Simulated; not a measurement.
# Cu4O8Cs4, PBE +U: a self-consistent calculation at fixed positions

Program: an electronic-structure code (development build), plane waves with its own PAW datasets. The cell matches entry 1527507 of the Crystallography Open Database, at 1.005 times its volume per atom.

## Input

Lengths are in Å, energies in eV and positions fractional. Keys for the starting density, mixing and convergence are left out.

```yaml
crystal:
  lattice:
    - [5.22856781, 12.21000798, 0.0]
    - [2.61428391, -6.10500399, 0.0]
    - [0.0, 0.0, -5.4389125]
  atoms:
    - { symbol: Cu, position: [0.0, 0.0, 0.75] }
    - { symbol: Cu, position: [0.5, 0.0, 0.75] }
    - { symbol: Cu, position: [0.0, 0.0, 0.25] }
    - { symbol: Cu, position: [0.5, 0.0, 0.25] }
    - { symbol: O, position: [0.0515, 0.897, 0.0] }
    - { symbol: O, position: [0.5515, 0.897, 0.0] }
    - { symbol: O, position: [0.4485, 0.103, 0.5] }
    - { symbol: O, position: [0.9485, 0.103, 0.5] }
    - { symbol: O, position: [0.4485, 0.103, 0.0] }
    - { symbol: O, position: [0.9485, 0.103, 0.0] }
    - { symbol: O, position: [0.0515, 0.897, 0.5] }
    - { symbol: O, position: [0.5515, 0.897, 0.5] }
    - { symbol: Cs, position: [0.1595, 0.681, 0.75] }
    - { symbol: Cs, position: [0.6595, 0.681, 0.75] }
    - { symbol: Cs, position: [0.3405, 0.319, 0.25] }
    - { symbol: Cs, position: [0.8405, 0.319, 0.25] }
kpoints:
  mp_grid: { grid: [2, 4, 4], shift: [0.5, 0.5, 0.0] }
magnetization:
  spin_polarized: true
scf:
  occupations: { method: cold, width: 0.2146 }
hamiltonian:
  pseudopotentials: { kind: paw }
  xc: pbe
  hubbard:
    projectors: all-electron-ortho-atomic
    sites: [{ species: Cu, l: d, u: 6.22, j: 0.88 }]
basis:
  ecutwfc: 420
```

## Result

- Free energy: -53713.3268 eV per cell, -3357.0829 eV per atom (its zero depends on the PAW datasets)
- Energy extrapolated to zero smearing: -53713.3268 eV per cell
- Valence electrons: 160
- k-points at the start of the run: 12
- Spin: collinear, with every site's spin moment under 0.01 μB

Electrons near each atom are the smooth valence density's integral over a sphere (radii in Å: Cu 1.40, O 0.95, Cs 1.40). The spheres may overlap, only waves up to 11 Å⁻¹ are summed, and the values aren't ionic charges.

| Atom | Electrons |
|---|---|
| Cu 1 | 19.76 |
| Cu 2 | 19.76 |
| Cu 3 | 19.76 |
| Cu 4 | 19.76 |
| O 5 | 5.58 |
| O 6 | 5.58 |
| O 7 | 5.58 |
| O 8 | 5.58 |
| O 9 | 5.58 |
| O 10 | 5.58 |
| O 11 | 5.58 |
| O 12 | 5.58 |
| Cs 13 | 6.71 |
| Cs 14 | 6.71 |
| Cs 15 | 6.71 |
| Cs 16 | 6.71 |

Long-wave Fourier components of the smooth valence density, as its integral over the cell times exp(-iG·r), in electrons:

| h k l | d, Å | Re | Im |
|---|---|---|---|
| 2 -1 0 | 6.105 | 65.2 | 0.00 |
| 0 1 0 | 4.806 | 92.6 | 0.00 |
| 2 0 0 | 4.806 | 92.6 | 0.00 |
| 2 -1 1 | 4.061 | -14.7 | 0.00 |
| 2 -1 -1 | 4.061 | 14.7 | 0.00 |
| 0 1 1 | 3.602 | -15.0 | 0.00 |
| 0 1 -1 | 3.602 | 15.0 | 0.00 |
| 2 0 1 | 3.602 | 15.0 | 0.00 |
| 2 0 -1 | 3.602 | -15.0 | 0.00 |
| 2 -2 0 | 3.212 | 58.8 | 0.00 |
| 4 -1 0 | 3.212 | 58.8 | 0.00 |
| 4 -2 0 | 3.053 | 24.7 | 0.00 |
| 2 -2 1 | 2.765 | -2.66 | 0.00 |
| 2 -2 -1 | 2.765 | 2.66 | 0.00 |

This state isn't known to be the ground state.
